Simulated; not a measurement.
# Lu2Cl2O2, a composed functional: a self-consistent calculation at fixed positions

Program: an electronic-structure code (development build), plane waves with its own PAW datasets. The cell is a known structure type with other elements put in, at an estimated volume. It was generated, and needn't be a real material.

## Input

Lengths are in Å, energies in eV and positions fractional. Keys for the starting density, mixing and convergence are left out.

```yaml
crystal:
  lattice:
    - [3.662714, 0.0, 0.0]
    - [0.0, 3.662714, 0.0]
    - [0.0, 0.0, 8.127906]
  atoms:
    - { symbol: Lu, position: [0.75, 0.75, 0.36724] }
    - { symbol: Lu, position: [0.25, 0.25, 0.63276] }
    - { symbol: Cl, position: [0.25, 0.25, 0.1718] }
    - { symbol: Cl, position: [0.75, 0.75, 0.8282] }
    - { symbol: O, position: [0.75, 0.25, 0.5] }
    - { symbol: O, position: [0.25, 0.75, 0.5] }
kpoints:
  mp_grid: { grid: [3, 3, 2], shift: [0, 0, 0] }
magnetization:
  spin_polarized: false
scf:
  occupations: { method: fermi_dirac, width: 0.0173 }
hamiltonian:
  pseudopotentials: { kind: paw }
  xc:
    exchange: hjs_pbesol
    correlation: pbesol
    exx: { coeff: 0.22, omega: 0.225 }
basis:
  ecutwfc: 420
```

## Result

The hybrid ran on the mesh above. Its free energy and density were then corrected to a 5×5×3 mesh, by adding the change that a PBEsol run showed between the two meshes.

- Free energy: -32548.7020 eV per cell, -5424.7837 eV per atom (its zero depends on the PAW datasets)
- Valence electrons: 76
- k-points at the start of the run: 6
- Spin: not polarised

Electrons near each atom are the smooth valence density's integral over a sphere (radii in Å: Lu 1.40, Cl 1.28, O 0.95). The spheres may overlap, only waves up to 11 Å⁻¹ are summed, and the values aren't ionic charges.

| Atom | Electrons |
|---|---|
| Lu 1 | 23.16 |
| Lu 2 | 23.16 |
| Cl 3 | 6.21 |
| Cl 4 | 6.21 |
| O 5 | 5.89 |
| O 6 | 5.89 |

Long-wave Fourier components of the smooth valence density, as the integral over the cell of the density times exp(-iG·r), in electrons:

| h k l | d, Å | Re | Im |
|---|---|---|---|
| 0 0 1 | 8.128 | -37.0 | 0.00 |
| 0 0 2 | 4.064 | 1.45 | 0.00 |
| 0 1 1 | 3.339 | 19.7 | 0.00 |
| 0 1 -1 | 3.339 | -19.7 | 0.00 |
| 1 0 1 | 3.339 | 19.7 | 0.00 |
| 1 0 -1 | 3.339 | -19.7 | 0.00 |
| 0 1 2 | 2.721 | -37.3 | 0.00 |
| 0 1 -2 | 2.721 | 37.3 | 0.00 |
| 1 0 2 | 2.721 | -37.3 | 0.00 |
| 1 0 -2 | 2.721 | 37.3 | 0.00 |
| 0 0 3 | 2.709 | 11.7 | 0.00 |
| 1 1 0 | 2.590 | -28.6 | 0.00 |
| 1 -1 0 | 2.590 | 28.6 | 0.00 |
| 1 1 1 | 2.468 | 10.2 | 0.00 |

This state isn't known to be the ground state.
